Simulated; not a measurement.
# Ag4Sc4, a composed functional: a self-consistent calculation at fixed positions

Program: an electronic-structure code (development build), plane waves with its own PAW datasets. The cell is a known structure type with other elements put in, then strained and with its atoms displaced. It was generated, and needn't be a real material.

## Input

Lengths are in Å, energies in eV and positions fractional. Keys for the starting density, mixing and convergence are left out.

```yaml
crystal:
  lattice:
    - [7.179106, 0.003274, 0.024227]
    - [0.002117, 4.54931, -0.015976]
    - [0.019499, -0.019884, 5.843074]
  atoms:
    - { symbol: Ag, position: [0.999844, 0.22346, 0.60746] }
    - { symbol: Ag, position: [0.427223, 0.714049, 0.112825] }
    - { symbol: Ag, position: [0.542995, 0.226163, 0.888737] }
    - { symbol: Ag, position: [0.002106, 0.787629, 0.313009] }
    - { symbol: Sc, position: [0.182837, 0.326669, 0.151325] }
    - { symbol: Sc, position: [0.304619, 0.800137, 0.664229] }
    - { symbol: Sc, position: [0.659331, 0.253084, 0.288576] }
    - { symbol: Sc, position: [0.846883, 0.758331, 0.855548] }
kpoints:
  mp_grid: { grid: [3, 4, 3], shift: [0.0, 0.5, 0.5] }
magnetization:
  spin_polarized: false
scf:
  occupations: { method: gaussian, width: 0.0343 }
  lower_state_search: "off"
hamiltonian:
  pseudopotentials: { kind: paw }
  xc: { exchange: { rpw86: 0.25, b88: 0.75 }, correlation: pbesol }
basis:
  ecutwfc: 420
```

## Result

- Free energy: -39091.3557 eV per cell, -4886.4195 eV per atom (its zero depends on the PAW datasets)
- Energy extrapolated to zero smearing: -39091.3513 eV per cell
- Valence electrons: 120
- k-points at the start of the run: 18
- Spin: not polarised

Electrons near each atom are the smooth valence density's integral over a sphere (radii in Å: Ag 1.40, Sc 1.40). The spheres may overlap, only waves up to 11 Å⁻¹ are summed, and the values aren't ionic charges.

| Atom | Electrons |
|---|---|
| Ag 1 | 18.16 |
| Ag 2 | 18.25 |
| Ag 3 | 18.22 |
| Ag 4 | 18.20 |
| Sc 5 | 9.51 |
| Sc 6 | 9.33 |
| Sc 7 | 9.41 |
| Sc 8 | 9.33 |

Long-wave Fourier components of the smooth valence density, as its integral over the cell times exp(-iG·r), in electrons:

| h k l | d, Å | Re | Im |
|---|---|---|---|
| 1 0 0 | 7.179 | 3.52 | -5.17 |
| 0 0 1 | 5.843 | 10.2 | -6.46 |
| 0 1 0 | 4.549 | 4.10 | 0.04 |
| 1 0 1 | 4.547 | -38.8 | -2.19 |
| 1 0 -1 | 4.517 | -27.8 | 2.45 |
| 1 1 0 | 3.844 | 16.1 | 7.38 |
| 1 -1 0 | 3.841 | -6.43 | -0.96 |
| 0 1 -1 | 3.602 | -22.6 | -2.71 |
| 2 0 0 | 3.590 | 33.3 | 3.00 |
| 0 1 1 | 3.578 | 9.09 | 11.2 |
| 1 -1 1 | 3.224 | 0.56 | -5.17 |
| 1 1 -1 | 3.215 | -15.3 | 17.3 |
| 1 1 1 | 3.208 | 2.32 | 5.75 |
| 1 -1 -1 | 3.196 | 1.91 | -0.94 |

This state isn't known to be the ground state.
